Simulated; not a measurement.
# Pb2V2O6, r2SCAN +U: a self-consistent calculation at fixed positions

Program: an electronic-structure code (development build), plane waves with its own PAW datasets. The cell matches entry 4004041 of the Crystallography Open Database, at 0.984 times its volume per atom.

## Input

Lengths are in Å, energies in eV and positions fractional. Keys for the starting density, mixing and convergence are left out.

```yaml
crystal:
  lattice:
    - [3.78302707, 0.0, 4.6251166]
    - [0.0, 3.78302707, 0.0]
    - [3.78302707, 0.0, -4.6251166]
  atoms:
    - { symbol: Pb, position: [0.0, 0.0, 0.0] }
    - { symbol: Pb, position: [0.5, 0.0, 0.5] }
    - { symbol: V, position: [0.03385, 0.5, 0.46615], spin: 2.0 }
    - { symbol: V, position: [0.53385, 0.5, 0.96615], spin: -2.0 }
    - { symbol: O, position: [0.35435, 0.5, 0.14565] }
    - { symbol: O, position: [0.85435, 0.5, 0.64565] }
    - { symbol: O, position: [0.09595, 0.0, 0.40405] }
    - { symbol: O, position: [0.59595, 0.0, 0.90405] }
    - { symbol: O, position: [0.34595, 0.5, 0.65405] }
    - { symbol: O, position: [0.84595, 0.5, 0.15405] }
kpoints:
  mp_grid: { grid: [3, 5, 3], shift: [0.0, 0.5, 0.0] }
magnetization:
  spin_polarized: true
scf:
  occupations: { method: fermi_dirac }
hamiltonian:
  pseudopotentials: { kind: paw }
  xc: r2scan
  hubbard:
    projectors: all-electron-ortho-atomic
    sites: [{ species: V, l: d, u_eff: 5.4 }]
basis:
  ecutwfc: 500
```

## Result

- Free energy: -33084.2375 eV per cell, -3308.4237 eV per atom (its zero depends on the PAW datasets)
- Energy extrapolated to zero smearing: -33084.2375 eV per cell
- Valence electrons: 90
- k-points at the start of the run: 12
- Spin: collinear
- Total spin moment of the cell: about 0.0 μB

Electrons near each atom are the smooth valence density's integral over a sphere (radii in Å: Pb 1.40, V 1.40, O 0.95). The spheres may overlap, only waves up to 11 Å⁻¹ are summed, and the values aren't ionic charges. The spin moments are the program's own, from other spheres that don't overlap.

| Atom | Electrons | Spin moment, μB |
|---|---|---|
| Pb 1 | 11.95 | 0.00 |
| Pb 2 | 11.95 | 0.00 |
| V 3 | 13.36 | 0.79 |
| V 4 | 13.36 | -0.79 |
| O 5 | 5.75 | 0.12 |
| O 6 | 5.75 | -0.12 |
| O 7 | 5.78 | -0.01 |
| O 8 | 5.78 | 0.01 |
| O 9 | 5.78 | 0.00 |
| O 10 | 5.78 | 0.00 |

Long-wave Fourier components of the smooth valence density, as its integral over the cell times exp(-iG·r), in electrons:

| h k l | d, Å | Re | Im |
|---|---|---|---|
| 1 0 -1 | 4.625 | -3.10 | 18.1 |
| 0 1 0 | 3.783 | -10.4 | 0.00 |
| 1 0 1 | 3.783 | -10.4 | 0.00 |
| 0 0 2 | 2.928 | 27.0 | -1.93 |
| 1 1 -1 | 2.928 | 27.0 | 1.93 |
| 1 -1 -1 | 2.928 | 27.0 | 1.93 |
| 2 0 0 | 2.928 | 27.0 | 1.93 |
| 1 1 1 | 2.675 | 19.6 | 0.00 |
| 1 -1 1 | 2.675 | 19.6 | 0.00 |
| 0 1 2 | 2.316 | 5.96 | 15.5 |
| 0 1 -2 | 2.316 | 5.96 | -15.5 |
| 2 1 0 | 2.316 | 5.96 | -15.5 |
| 2 -1 0 | 2.316 | 5.96 | -15.5 |
| 2 0 -2 | 2.313 | 2.35 | -23.6 |

This state isn't known to be the ground state.
